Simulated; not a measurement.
# Si2Mo2PrC, PBE: a self-consistent calculation at fixed positions

Program: an electronic-structure code (development build), plane waves with its own PAW datasets. The cell is strained, with displaced atoms. It was generated, and needn't be a real material.

## Input

Lengths are in Å, energies in eV and positions fractional. Keys for the starting density, mixing and convergence are left out.

```yaml
crystal:
  lattice:
    - [4.168523, -0.008658, -0.052908]
    - [-0.008658, 4.205483, -0.025463]
    - [-0.067917, -0.032686, 5.384328]
  atoms:
    - { symbol: Si, position: [0.524786, 0.472368, 0.278668] }
    - { symbol: Si, position: [0.490496, 0.511398, 0.737893] }
    - { symbol: Mo, position: [0.009294, 0.459273, 0.002011] }
    - { symbol: Mo, position: [0.501832, 0.005351, 0.029077] }
    - { symbol: Pr, position: [0.01938, 0.012533, 0.484305] }
    - { symbol: C, position: [0.004686, 0.007348, 0.972263] }
kpoints:
  mp_grid: { grid: [4, 4, 4], shift: [0.5, 0.5, 0.0] }
magnetization:
  spin_polarized: false
scf:
  occupations: { method: fermi_dirac }
  lower_state_search: "off"
hamiltonian:
  pseudopotentials: { kind: paw }
  xc: pbe
basis:
  ecutwfc: 420
```

## Result

- Free energy: -18371.0554 eV per cell, -3061.8426 eV per atom (its zero depends on the PAW datasets)
- Energy extrapolated to zero smearing: -18370.8543 eV per cell
- Valence electrons: 53
- k-points at the start of the run: 32
- Spin: not polarised

Electrons near each atom are the smooth valence density's integral over a sphere (radii in Å: Si 1.40, Mo 1.40, Pr 1.40, C 1.06). The spheres may overlap, only waves up to 11 Å⁻¹ are summed, and the values aren't ionic charges.

| Atom | Electrons |
|---|---|
| Si 1 | 3.80 |
| Si 2 | 3.63 |
| Mo 3 | 13.19 |
| Mo 4 | 13.11 |
| Pr 5 | 10.47 |
| C 6 | 4.06 |

Long-wave Fourier components of the smooth valence density, as its integral over the cell times exp(-iG·r), in electrons:

| h k l | d, Å | Re | Im |
|---|---|---|---|
| 0 0 1 | 5.383 | 15.7 | -2.59 |
| 0 1 0 | 4.205 | 7.31 | -3.99 |
| 1 0 0 | 4.168 | 6.88 | -1.36 |
| 1 0 -1 | 3.337 | -3.58 | -1.00 |
| 0 1 -1 | 3.334 | -2.88 | -0.38 |
| 0 1 1 | 3.294 | -3.75 | -3.73 |
| 1 0 1 | 3.256 | -2.96 | 1.50 |
| 1 -1 0 | 2.967 | -5.08 | 1.82 |
| 1 1 0 | 2.954 | -5.35 | -2.43 |
| 0 0 2 | 2.691 | 18.2 | -0.82 |
| 1 1 -1 | 2.619 | -15.5 | -1.49 |
| 1 -1 -1 | 2.609 | -14.9 | 0.94 |
| 1 -1 1 | 2.588 | -15.4 | 3.34 |
| 1 1 1 | 2.561 | -14.9 | 0.86 |

This state isn't known to be the ground state.
